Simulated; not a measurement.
# Ni4Pr2, r2SCAN: a self-consistent calculation at fixed positions

Program: an electronic-structure code (development build), plane waves with its own PAW datasets. The cell is a known structure type with other elements put in, at an estimated volume. It was generated, and needn't be a real material.

## Input

Lengths are in Å, energies in eV and positions fractional. Keys for the starting density, mixing and convergence are left out.

```yaml
crystal:
  lattice:
    - [0.0, 3.688674, 3.688674]
    - [3.688674, 0.0, 3.688674]
    - [3.688674, 3.688674, 0.0]
  atoms:
    - { symbol: Ni, position: [0.625, 0.625, 0.625] }
    - { symbol: Ni, position: [0.125, 0.625, 0.625] }
    - { symbol: Ni, position: [0.625, 0.625, 0.125] }
    - { symbol: Ni, position: [0.625, 0.125, 0.625] }
    - { symbol: Pr, position: [0.0, 0.0, 0.0] }
    - { symbol: Pr, position: [0.25, 0.25, 0.25] }
kpoints:
  mp_grid: { grid: [4, 4, 4], shift: [0.0, 0.0, 0.0] }
magnetization:
  spin_polarized: false
scf:
  occupations: { method: fermi_dirac }
  lower_state_search: "off"
hamiltonian:
  pseudopotentials: { kind: paw }
  xc: r2scan
basis:
  ecutwfc: 500
```

## Result

- Free energy: -37277.8670 eV per cell, -6212.9778 eV per atom (its zero depends on the PAW datasets)
- Energy extrapolated to zero smearing: -37277.5466 eV per cell
- Valence electrons: 98
- k-points at the start of the run: 8
- Spin: not polarised

Electrons near each atom are the smooth valence density's integral over a sphere (radii in Å: Ni 1.38, Pr 1.40). The spheres may overlap, only waves up to 11 Å⁻¹ are summed, and the values aren't ionic charges.

| Atom | Electrons |
|---|---|
| Ni 1 | 17.61 |
| Ni 2 | 17.61 |
| Ni 3 | 17.61 |
| Ni 4 | 17.61 |
| Pr 5 | 10.58 |
| Pr 6 | 10.58 |

Long-wave Fourier components of the smooth valence density, as its integral over the cell times exp(-iG·r), in electrons:

| h k l | d, Å | Re | Im |
|---|---|---|---|
| 0 0 1 | 4.259 | -13.8 | 13.8 |
| 0 1 0 | 4.259 | -13.8 | 13.8 |
| 1 0 0 | 4.259 | -13.8 | 13.8 |
| 1 1 1 | 4.259 | -13.8 | -13.8 |
| 0 1 -1 | 2.608 | 8.79 | 0.00 |
| 1 0 -1 | 2.608 | 8.79 | 0.00 |
| 1 1 2 | 2.608 | 8.79 | 0.00 |
| 1 2 1 | 2.608 | 8.79 | 0.00 |
| 1 -1 0 | 2.608 | 8.79 | 0.00 |
| 2 1 1 | 2.608 | 8.79 | 0.00 |
| 0 1 2 | 2.224 | 19.3 | 19.3 |
| 0 2 1 | 2.224 | 19.3 | 19.3 |
| 1 0 2 | 2.224 | 19.3 | 19.3 |
| 1 1 -1 | 2.224 | 19.3 | -19.3 |

A later search on this cell and these settings reached a state 1.1 meV per atom lower, so the state above isn't the ground state.
